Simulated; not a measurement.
# Cu2Sb2, PBEsol +U: a self-consistent calculation at fixed positions

Program: an electronic-structure code (development build), plane waves with its own PAW datasets. The cell is a known structure type with other elements put in, at an estimated volume. It was generated, and needn't be a real material.

## Input

Lengths are in Å, energies in eV and positions fractional. Keys for the starting density, mixing and convergence are left out.

```yaml
crystal:
  lattice:
    - [5.46807735, 2.73403867, 2.73403867]
    - [2.73403867, 5.46807735, 2.73403867]
    - [2.73403867, 2.73403867, 5.46807735]
  atoms:
    - { symbol: Cu, position: [0.0, 0.0, 0.0], spin: 2.0 }
    - { symbol: Cu, position: [0.5, 0.5, 0.5], spin: 2.0 }
    - { symbol: Sb, position: [0.25, 0.25, 0.25] }
    - { symbol: Sb, position: [0.75, 0.75, 0.75] }
kpoints:
  mp_grid: { grid: [6, 6, 6], shift: [0.0, 0.0, 0.0] }
magnetization:
  spin_polarized: true
scf:
  occupations: { method: fermi_dirac }
hamiltonian:
  pseudopotentials: { kind: paw }
  xc: pbesol
  hubbard:
    projectors: all-electron-ortho-atomic
    sites: [{ species: Cu, l: d, u_eff: 2.02 }]
basis:
  ecutwfc: 420
```

## Result

- Free energy: -25992.5280 eV per cell, -6498.1320 eV per atom (its zero depends on the PAW datasets)
- Energy extrapolated to zero smearing: -25992.4959 eV per cell
- Valence electrons: 68
- k-points at the start of the run: 32
- Spin: collinear, with every site's spin moment under 0.01 μB

Electrons near each atom are the smooth valence density's integral over a sphere (radii in Å: Cu 1.40, Sb 1.40). The spheres may overlap, only waves up to 11 Å⁻¹ are summed, and the values aren't ionic charges.

| Atom | Electrons |
|---|---|
| Cu 1 | 18.57 |
| Cu 2 | 18.57 |
| Sb 3 | 13.02 |
| Sb 4 | 13.02 |

Long-wave Fourier components of the smooth valence density, as its integral over the cell times exp(-iG·r), in electrons:

| h k l | d, Å | Re | Im |
|---|---|---|---|
| 0 1 1 | 3.157 | 11.4 | 0.00 |
| 1 1 0 | 3.157 | 11.4 | 0.00 |
| 1 0 1 | 3.157 | 11.4 | 0.00 |
| 2 2 2 | 3.157 | 11.4 | 0.00 |
| 2 1 1 | 2.734 | 44.0 | 0.00 |
| 1 1 2 | 2.734 | 44.0 | 0.00 |
| 1 2 1 | 2.734 | 44.0 | 0.00 |
| 1 0 -1 | 1.933 | 33.3 | 0.00 |
| 0 1 -1 | 1.933 | 33.3 | 0.00 |
| 1 -1 0 | 1.933 | 33.3 | 0.00 |
| 2 3 3 | 1.933 | 33.3 | 0.00 |
| 3 2 3 | 1.933 | 33.3 | 0.00 |
| 3 3 2 | 1.933 | 33.3 | 0.00 |
| 0 0 2 | 1.649 | 10.0 | 0.00 |

This state isn't known to be the ground state.
